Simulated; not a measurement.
# S2SbTl, LDA: a self-consistent calculation at fixed positions

Program: an electronic-structure code (development build), plane waves with its own PAW datasets. The cell is a known structure type with other elements put in, then strained and with its atoms displaced. It was generated, and needn't be a real material.

## Input

Lengths are in Å, energies in eV and positions fractional. Keys for the starting density, mixing and convergence are left out.

```yaml
crystal:
  lattice:
    - [2.008526, 3.485678, 0.004237]
    - [-2.01014, 3.48661, 0.001409]
    - [0.005502, -2.318371, 7.047602]
  atoms:
    - { symbol: S, position: [0.231325, 0.263259, 0.753683] }
    - { symbol: S, position: [0.664964, 0.737944, 0.267572] }
    - { symbol: Sb, position: [0.569445, 0.505095, 0.482262] }
    - { symbol: Tl, position: [0.999403, 0.046075, 0.070247] }
kpoints:
  mp_grid: { grid: [5, 5, 3], shift: [0.0, 0.0, 0.0] }
magnetization:
  spin_polarized: false
scf:
  occupations: { method: fermi_dirac }
  lower_state_search: "off"
hamiltonian:
  pseudopotentials: { kind: paw }
  xc: lda
basis:
  ecutwfc: 420
```

## Result

- Free energy: -19221.1952 eV per cell, -4805.2988 eV per atom (its zero depends on the PAW datasets)
- Energy extrapolated to zero smearing: -19221.1923 eV per cell
- Valence electrons: 40
- k-points at the start of the run: 38
- Spin: not polarised

Electrons near each atom are the smooth valence density's integral over a sphere (radii in Å: S 1.32, Sb 1.40, Tl 1.40). The spheres may overlap, only waves up to 11 Å⁻¹ are summed, and the values aren't ionic charges.

| Atom | Electrons |
|---|---|
| S 1 | 5.04 |
| S 2 | 5.52 |
| Sb 3 | 13.06 |
| Tl 4 | 11.33 |

Long-wave Fourier components of the smooth valence density, as its integral over the cell times exp(-iG·r), in electrons:

| h k l | d, Å | Re | Im |
|---|---|---|---|
| 0 0 1 | 7.050 | -3.37 | -6.16 |
| 0 0 2 | 3.525 | 8.22 | -3.10 |
| 1 1 -1 | 3.439 | 1.58 | 7.26 |
| 0 1 0 | 3.436 | -2.72 | -1.91 |
| 1 0 0 | 3.436 | -2.22 | 3.70 |
| 1 1 0 | 3.312 | 10.4 | -8.24 |
| 0 1 -1 | 3.308 | 10.9 | -0.60 |
| 1 0 -1 | 3.304 | 9.56 | -3.88 |
| 1 0 1 | 2.910 | 19.0 | -4.21 |
| 1 1 -2 | 2.908 | 16.2 | 0.42 |
| 0 1 1 | 2.908 | 18.5 | -4.06 |
| 1 1 1 | 2.692 | -3.95 | -1.48 |
| 0 1 -2 | 2.689 | -1.98 | 5.47 |
| 1 0 -2 | 2.685 | -1.37 | 10.1 |

This state isn't known to be the ground state.
